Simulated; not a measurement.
# Rb2Au2Se2, PBE: a self-consistent calculation at fixed positions

Program: an electronic-structure code (development build), plane waves with its own PAW datasets. The cell is a known structure type with other elements put in, at an estimated volume. It was generated, and needn't be a real material.

## Input

Lengths are in Å, energies in eV and positions fractional. Keys for the starting density, mixing and convergence are left out.

```yaml
crystal:
  lattice:
    - [3.428525, 4.19283, 0.0]
    - [3.428525, -4.19283, 0.0]
    - [0.0, 0.0, -6.812638]
  atoms:
    - { symbol: Rb, position: [0.3753, 0.6247, 0.75] }
    - { symbol: Rb, position: [0.6247, 0.3753, 0.25] }
    - { symbol: Au, position: [0.0, 0.0, 0.0] }
    - { symbol: Au, position: [0.0, 0.0, 0.5] }
    - { symbol: Se, position: [0.8, 0.2, 0.75] }
    - { symbol: Se, position: [0.2, 0.8, 0.25] }
kpoints:
  mp_grid: { grid: [4, 4, 3], shift: [0.5, 0.5, 0.5] }
magnetization:
  spin_polarized: false
scf:
  occupations: { method: fermi_dirac, width: 0.0173 }
  lower_state_search: "off"
hamiltonian:
  pseudopotentials: { kind: paw }
  xc: pbe
basis:
  ecutwfc: 420
```

## Result

- Free energy: -43775.9339 eV per cell, -7295.9890 eV per atom (its zero depends on the PAW datasets)
- Energy extrapolated to zero smearing: -43775.9339 eV per cell
- Valence electrons: 88
- k-points at the start of the run: 12
- Spin: not polarised

Electrons near each atom are the smooth valence density's integral over a sphere (radii in Å: Rb 1.40, Au 1.40, Se 1.40). The spheres may overlap, only waves up to 11 Å⁻¹ are summed, and the values aren't ionic charges.

| Atom | Electrons |
|---|---|
| Rb 1 | 7.45 |
| Rb 2 | 7.45 |
| Au 3 | 17.94 |
| Au 4 | 17.94 |
| Se 5 | 15.23 |
| Se 6 | 15.23 |

Long-wave Fourier components of the smooth valence density, as its integral over the cell times exp(-iG·r), in electrons:

| h k l | d, Å | Re | Im |
|---|---|---|---|
| 0 1 0 | 5.308 | 31.5 | 0.00 |
| 1 0 0 | 5.308 | 31.5 | 0.00 |
| 1 -1 0 | 4.193 | 8.23 | 0.00 |
| 0 1 1 | 4.187 | 16.5 | 0.00 |
| 0 1 -1 | 4.187 | -16.5 | 0.00 |
| 1 0 1 | 4.187 | -16.5 | 0.00 |
| 1 0 -1 | 4.187 | 16.5 | 0.00 |
| 1 -1 1 | 3.571 | -24.2 | 0.00 |
| 1 -1 -1 | 3.571 | 24.2 | 0.00 |
| 1 1 0 | 3.429 | 58.9 | 0.00 |
| 0 0 2 | 3.406 | -7.43 | 0.00 |
| 0 1 2 | 2.867 | 21.6 | 0.00 |
| 0 1 -2 | 2.867 | 21.6 | 0.00 |
| 1 0 2 | 2.867 | 21.6 | 0.00 |

This state isn't known to be the ground state.
